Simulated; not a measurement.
# Eu4Se4S, PBE: a self-consistent calculation at fixed positions

Program: an electronic-structure code (development build), plane waves with its own PAW datasets. The cell is a crystal's, with a point defect. It was generated, and needn't be a real material.

## Input

Lengths are in Å, energies in eV and positions fractional. Keys for the starting density, mixing and convergence are left out.

```yaml
crystal:
  lattice:
    - [-6.240722, 3.132506, 3.066952]
    - [3.111811, -3.36821, 6.352509]
    - [3.140467, 3.247434, -0.074716]
  atoms:
    - { symbol: Eu, position: [0.98569, 0.993287, 0.001718] }
    - { symbol: Eu, position: [0.000534, 0.487673, 0.473932] }
    - { symbol: Eu, position: [0.515119, 0.751887, 0.216341] }
    - { symbol: Eu, position: [0.496683, 0.251556, 0.72222] }
    - { symbol: Se, position: [0.237845, 0.332412, 0.07473] }
    - { symbol: Se, position: [0.320575, 0.863673, 0.669479] }
    - { symbol: Se, position: [0.763375, 0.172022, 0.379651] }
    - { symbol: Se, position: [0.761667, 0.629373, 0.895213] }
    - { symbol: S, position: [0.859909, 0.841917, 0.357646] }
kpoints:
  mp_grid: { grid: [3, 3, 4], shift: [0.0, 0.0, 0.0] }
magnetization:
  spin_polarized: false
scf:
  occupations: { method: fermi_dirac }
  lower_state_search: "off"
hamiltonian:
  pseudopotentials: { kind: paw }
  xc: pbe
basis:
  ecutwfc: 420
```

## Result

- Free energy: -57831.5896 eV per cell, -6425.7322 eV per atom (its zero depends on the PAW datasets)
- Energy extrapolated to zero smearing: -57829.8846 eV per cell
- Valence electrons: 138
- k-points at the start of the run: 19
- Spin: not polarised

Electrons near each atom are the smooth valence density's integral over a sphere (radii in Å: Eu 1.40, Se 1.40, S 1.32). The spheres may overlap, only waves up to 11 Å⁻¹ are summed, and the values aren't ionic charges.

| Atom | Electrons |
|---|---|
| Eu 1 | 14.90 |
| Eu 2 | 14.71 |
| Eu 3 | 14.83 |
| Eu 4 | 14.68 |
| Se 5 | 15.04 |
| Se 6 | 15.06 |
| Se 7 | 15.10 |
| Se 8 | 15.10 |
| S 9 | 5.68 |

Long-wave Fourier components of the smooth valence density, as its integral over the cell times exp(-iG·r), in electrons:

| h k l | d, Å | Re | Im |
|---|---|---|---|
| 0 1 0 | 7.674 | 2.17 | -0.08 |
| 1 0 0 | 7.178 | 0.45 | 7.91 |
| 1 -1 0 | 5.847 | 2.22 | 2.61 |
| 1 1 0 | 4.793 | -7.78 | -4.95 |
| 0 0 1 | 4.315 | 4.17 | -0.73 |
| 1 0 -1 | 4.296 | -7.77 | 4.20 |
| 0 1 -1 | 3.935 | 2.53 | 4.20 |
| 0 2 0 | 3.837 | -17.6 | 7.13 |
| 1 -1 -1 | 3.776 | 11.2 | 4.57 |
| 1 1 -1 | 3.722 | -6.16 | -3.05 |
| 1 -2 0 | 3.700 | 2.43 | 1.26 |
| 0 1 1 | 3.608 | -0.67 | 5.30 |
| 2 0 0 | 3.589 | -0.23 | 15.1 |
| 2 -1 0 | 3.528 | 11.7 | 5.31 |

This state isn't known to be the ground state.
